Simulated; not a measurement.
# SnCoS4Cu2, r2SCAN with spin-orbit coupling: a self-consistent calculation at fixed positions

Program: an electronic-structure code (development build), plane waves with its own PAW datasets. The cell is strained, with displaced atoms. It was generated, and needn't be a real material.

## Input

Lengths are in Å, energies in eV and positions fractional. Keys for the starting density, mixing and convergence are left out.

```yaml
crystal:
  lattice:
    - [0.012228, 5.369463, 0.005406]
    - [5.334734, 0.012228, 0.017068]
    - [2.656416, 2.685441, -5.371516]
  atoms:
    - { symbol: Sn, position: [0.497479, 0.492367, 0.017034] }
    - { symbol: Co, position: [0.997671, 0.998931, 0.004563] }
    - { symbol: S, position: [0.399145, 0.390133, 0.709065] }
    - { symbol: S, position: [0.640511, 0.119288, 0.270952] }
    - { symbol: S, position: [0.877083, 0.895111, 0.737667] }
    - { symbol: S, position: [0.108107, 0.619436, 0.273106] }
    - { symbol: Cu, position: [0.771132, 0.250155, 0.498669] }
    - { symbol: Cu, position: [0.255341, 0.753792, 0.494055] }
kpoints:
  mp_grid: { grid: [4, 4, 4], shift: [0.0, 0.5, 0.0] }
magnetization:
  noncollinear: true
  spin_orbit: true
scf:
  occupations: { method: gaussian, width: 0.0115 }
hamiltonian:
  pseudopotentials: { kind: paw_fr }
  xc: r2scan
basis:
  ecutwfc: 500
```

## Result

- Free energy: -28041.4322 eV per cell, -3505.1790 eV per atom (its zero depends on the PAW datasets)
- Energy extrapolated to zero smearing: -28041.4317 eV per cell
- Valence electrons: 93
- k-points at the start of the run: 32
- Spin: spinor wavefunctions, with every site's spin moment under 0.01 μB

Electrons near each atom are the smooth valence density's integral over a sphere (radii in Å: Sn 1.40, Co 1.39, S 1.32, Cu 1.40). The spheres may overlap, only waves up to 11 Å⁻¹ are summed, and the values aren't ionic charges.

| Atom | Electrons |
|---|---|
| Sn 1 | 12.37 |
| Co 2 | 16.50 |
| S 3 | 5.43 |
| S 4 | 5.51 |
| S 5 | 5.50 |
| S 6 | 5.54 |
| Cu 7 | 19.10 |
| Cu 8 | 18.79 |

Long-wave Fourier components of the smooth valence density, as the integral over the cell of the density times exp(-iG·r), in electrons:

| h k l | d, Å | Re | Im |
|---|---|---|---|
| 0 0 1 | 5.383 | -10.8 | -2.48 |
| 1 0 0 | 4.809 | 5.97 | 1.00 |
| 1 0 1 | 4.801 | 2.59 | 0.40 |
| 0 1 0 | 4.792 | 4.55 | -0.52 |
| 0 1 1 | 4.768 | 4.87 | 0.94 |
| 1 1 1 | 3.793 | -8.37 | 1.29 |
| 1 -1 0 | 3.776 | -8.29 | 2.49 |
| 1 1 0 | 3.109 | 51.4 | 8.98 |
| 1 -1 1 | 3.096 | 50.3 | 8.03 |
| 1 1 2 | 3.092 | 49.9 | -13.9 |
| 1 -1 -1 | 3.087 | 50.2 | -12.5 |
| 0 1 -1 | 2.986 | 4.24 | -0.61 |
| 1 0 -1 | 2.986 | 3.83 | 0.46 |
| 1 0 2 | 2.981 | 6.11 | 1.02 |

A later search on this cell and these settings reached a lower state, so the state above isn't the ground state.
